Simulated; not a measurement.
# Ho2Mo2C3, a composed functional: a self-consistent calculation at fixed positions

Program: an electronic-structure code (development build), plane waves with its own PAW datasets. The cell is a known structure type with other elements put in, at an estimated volume. It was generated, and needn't be a real material.

## Input

Lengths are in Å, energies in eV and positions fractional. Keys for the starting density, mixing and convergence are left out.

```yaml
crystal:
  lattice:
    - [0.0, 3.312769, 0.0]
    - [5.85593, -1.656385, 0.0]
    - [2.228963, 0.0, -5.223203]
  atoms:
    - { symbol: Ho, position: [0.39147, 0.78294, 0.81937] }
    - { symbol: Ho, position: [0.60853, 0.21706, 0.18063] }
    - { symbol: Mo, position: [0.15766, 0.31532, 0.6741] }
    - { symbol: Mo, position: [0.84234, 0.68468, 0.3259] }
    - { symbol: C, position: [0.2512, 0.5024, 0.268] }
    - { symbol: C, position: [0.7488, 0.4976, 0.732] }
    - { symbol: C, position: [0.0, 0.0, 0.0] }
kpoints:
  mp_grid: { grid: [6, 4, 4], shift: [0.5, 0.5, 0.0] }
magnetization:
  spin_polarized: false
scf:
  occupations: { method: cold, width: 0.2341 }
hamiltonian:
  pseudopotentials: { kind: paw }
  xc: { exchange: r2scan, correlation: pbesol }
basis:
  ecutwfc: 500
```

## Result

- Free energy: -33388.1742 eV per cell, -4769.7392 eV per atom (its zero depends on the PAW datasets)
- Energy extrapolated to zero smearing: -33388.0799 eV per cell
- Valence electrons: 82
- k-points at the start of the run: 48 (the crystal's symmetry wasn't imposed)
- Spin: not polarised

Electrons near each atom are the smooth valence density's integral over a sphere (radii in Å: Ho 1.40, Mo 1.40, C 1.06). The spheres may overlap, only waves up to 11 Å⁻¹ are summed, and the values aren't ionic charges.

| Atom | Electrons |
|---|---|
| Ho 1 | 19.03 |
| Ho 2 | 19.03 |
| Mo 3 | 13.14 |
| Mo 4 | 13.14 |
| C 5 | 4.03 |
| C 6 | 4.03 |
| C 7 | 3.94 |

Long-wave Fourier components of the smooth valence density, as its integral over the cell times exp(-iG·r), in electrons:

| h k l | d, Å | Re | Im |
|---|---|---|---|
| 0 1 0 | 5.386 | -5.24 | 0.00 |
| 0 0 1 | 5.223 | 7.36 | 0.00 |
| 0 1 1 | 4.810 | -1.72 | 0.00 |
| 0 1 -1 | 3.178 | 20.1 | 0.00 |
| 1 -1 0 | 3.166 | -10.2 | 0.00 |
| 1 0 0 | 3.166 | -10.2 | 0.00 |
| 0 2 1 | 2.902 | -23.1 | 0.00 |
| 1 -1 -1 | 2.858 | 11.2 | 0.00 |
| 1 0 1 | 2.858 | 11.2 | 0.00 |
| 0 1 2 | 2.825 | -23.5 | 0.00 |
| 0 2 0 | 2.693 | -25.7 | 0.00 |
| 0 0 2 | 2.612 | -25.1 | 0.00 |
| 1 -1 1 | 2.579 | -28.6 | 0.00 |
| 1 0 -1 | 2.579 | -28.6 | 0.00 |

This state isn't known to be the ground state.
